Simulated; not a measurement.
# Th2S2O2, PBE0: a self-consistent calculation at fixed positions

Program: an electronic-structure code (development build), plane waves with its own PAW datasets. The cell matches entry 4329799 of the Crystallography Open Database, at 0.994 times its volume per atom.

## Input

Lengths are in Å, energies in eV and positions fractional. Keys for the starting density, mixing and convergence are left out.

```yaml
crystal:
  lattice:
    - [3.950135, 0.0, 0.0]
    - [0.0, 3.950135, 0.0]
    - [0.0, 0.0, 6.733394]
  atoms:
    - { symbol: Th, position: [0.25, 0.25, 0.20075] }
    - { symbol: Th, position: [0.75, 0.75, 0.79925] }
    - { symbol: S, position: [0.25, 0.25, 0.6383] }
    - { symbol: S, position: [0.75, 0.75, 0.3617] }
    - { symbol: O, position: [0.75, 0.25, 0.0] }
    - { symbol: O, position: [0.25, 0.75, 0.0] }
kpoints:
  mp_grid: { grid: [3, 3, 2], shift: [0, 0, 0] }
magnetization:
  spin_polarized: false
scf:
  occupations: { method: fermi_dirac, width: 0.0797 }
hamiltonian:
  pseudopotentials: { kind: paw }
  xc: pbe0
basis:
  ecutwfc: 420
```

## Result

The hybrid ran on the mesh above. Its free energy and density were then corrected to a 5×5×3 mesh, by adding the change that a PBE run showed between the two meshes.

- Free energy: -29419.2101 eV per cell, -4903.2017 eV per atom (its zero depends on the PAW datasets)
- Valence electrons: 48
- k-points at the start of the run: 6
- Spin: not polarised

Electrons near each atom are the smooth valence density's integral over a sphere (radii in Å: Th 1.40, S 1.32, O 0.95). The spheres may overlap, only waves up to 11 Å⁻¹ are summed, and the values aren't ionic charges.

| Atom | Electrons |
|---|---|
| Th 1 | 8.47 |
| Th 2 | 8.47 |
| S 3 | 5.47 |
| S 4 | 5.47 |
| O 5 | 5.80 |
| O 6 | 5.80 |

Long-wave Fourier components of the smooth valence density, as its integral over the cell times exp(-iG·r), in electrons:

| h k l | d, Å | Re | Im |
|---|---|---|---|
| 0 0 1 | 6.733 | 10.4 | 0.00 |
| 0 1 1 | 3.407 | -4.08 | 0.00 |
| 0 1 -1 | 3.407 | 4.08 | 0.00 |
| 1 0 1 | 3.407 | -4.08 | 0.00 |
| 1 0 -1 | 3.407 | 4.08 | 0.00 |
| 0 0 2 | 3.367 | 1.00 | 0.00 |
| 1 1 0 | 2.793 | -2.59 | 0.00 |
| 1 -1 0 | 2.793 | 2.59 | 0.00 |
| 1 1 1 | 2.580 | 9.07 | 0.00 |
| 1 1 -1 | 2.580 | 9.07 | 0.00 |
| 1 -1 1 | 2.580 | -9.07 | 0.00 |
| 1 -1 -1 | 2.580 | -9.07 | 0.00 |
| 0 1 2 | 2.562 | -6.89 | 0.00 |
| 0 1 -2 | 2.562 | 6.89 | 0.00 |

This state isn't known to be the ground state.
